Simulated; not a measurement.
# Cs2Cl6Mn, r2SCAN: a self-consistent calculation at fixed positions

Program: an electronic-structure code (development build), plane waves with its own PAW datasets. The cell is a slab in vacuum. It was generated, and needn't be a real material.

## Input

Lengths are in Å, energies in eV and positions fractional. Keys for the starting density, mixing and convergence are left out.

```yaml
crystal:
  lattice:
    - [6.999221, 0.0, 0.0]
    - [3.445695, -6.090168, 0.0]
    - [0.0, 0.0, 13.53296]
  atoms:
    - { symbol: Cs, position: [0.292749, 0.301733, 0.055441] }
    - { symbol: Cs, position: [0.965651, 0.96076, 0.265302] }
    - { symbol: Cl, position: [0.806306, 0.281209, 0.042971] }
    - { symbol: Cl, position: [0.445458, 0.467681, 0.270884] }
    - { symbol: Cl, position: [0.437805, 0.976957, 0.276572] }
    - { symbol: Cl, position: [0.804279, 0.840462, 0.051633] }
    - { symbol: Cl, position: [0.274712, 0.809939, 0.054788] }
    - { symbol: Cl, position: [0.996347, 0.439994, 0.283198] }
    - { symbol: Mn, position: [0.288226, 0.285014, 0.373894], spin: 4.5 }
kpoints:
  mp_grid: { grid: [3, 3, 1], shift: [0.5, 0.5, 0.0] }
magnetization:
  spin_polarized: true
scf:
  occupations: { method: fermi_dirac }
hamiltonian:
  pseudopotentials: { kind: paw }
  xc: r2scan
basis:
  ecutwfc: 500
```

## Result

- Free energy: -21787.3044 eV per cell, -2420.8116 eV per atom (its zero depends on the PAW datasets)
- Energy extrapolated to zero smearing: -21787.2494 eV per cell
- Valence electrons: 75
- k-points at the start of the run: 5
- Spin: collinear
- Total spin moment of the cell: about 3.0 μB

Electrons near each atom are the smooth valence density's integral over a sphere (radii in Å: Cs 1.40, Cl 1.28, Mn 1.40). The spheres may overlap, only waves up to 11 Å⁻¹ are summed, and the values aren't ionic charges. The spin moments are the program's own, from other spheres that don't overlap.

| Atom | Electrons | Spin moment, μB |
|---|---|---|
| Cs 1 | 6.69 | 0.00 |
| Cs 2 | 6.69 | 0.00 |
| Cl 3 | 5.99 | -0.57 |
| Cl 4 | 6.19 | 0.01 |
| Cl 5 | 6.23 | 0.03 |
| Cl 6 | 6.01 | -0.55 |
| Cl 7 | 6.00 | -0.56 |
| Cl 8 | 6.28 | 0.03 |
| Mn 9 | 14.09 | 3.95 |

Long-wave Fourier components of the smooth valence density, as its integral over the cell times exp(-iG·r), in electrons:

| h k l | d, Å | Re | Im |
|---|---|---|---|
| 0 0 1 | 13.533 | 13.1 | -48.1 |
| 0 0 2 | 6.766 | -4.51 | 5.89 |
| 1 0 0 | 6.092 | -0.59 | -16.5 |
| 0 1 0 | 6.090 | 0.08 | -15.2 |
| 1 1 0 | 6.045 | -10.3 | 8.64 |
| 1 0 1 | 5.555 | -9.14 | 9.57 |
| 1 0 -1 | 5.555 | 15.9 | 7.61 |
| 0 1 1 | 5.554 | -5.80 | 8.35 |
| 0 1 -1 | 5.554 | 14.5 | 7.17 |
| 1 1 1 | 5.520 | 15.7 | 6.18 |
| 1 1 -1 | 5.520 | 4.49 | -9.61 |
| 1 0 2 | 4.527 | 12.4 | -0.40 |
| 1 0 -2 | 4.527 | -10.8 | 6.13 |
| 0 1 2 | 4.527 | 13.3 | -4.51 |

This state isn't known to be the ground state.
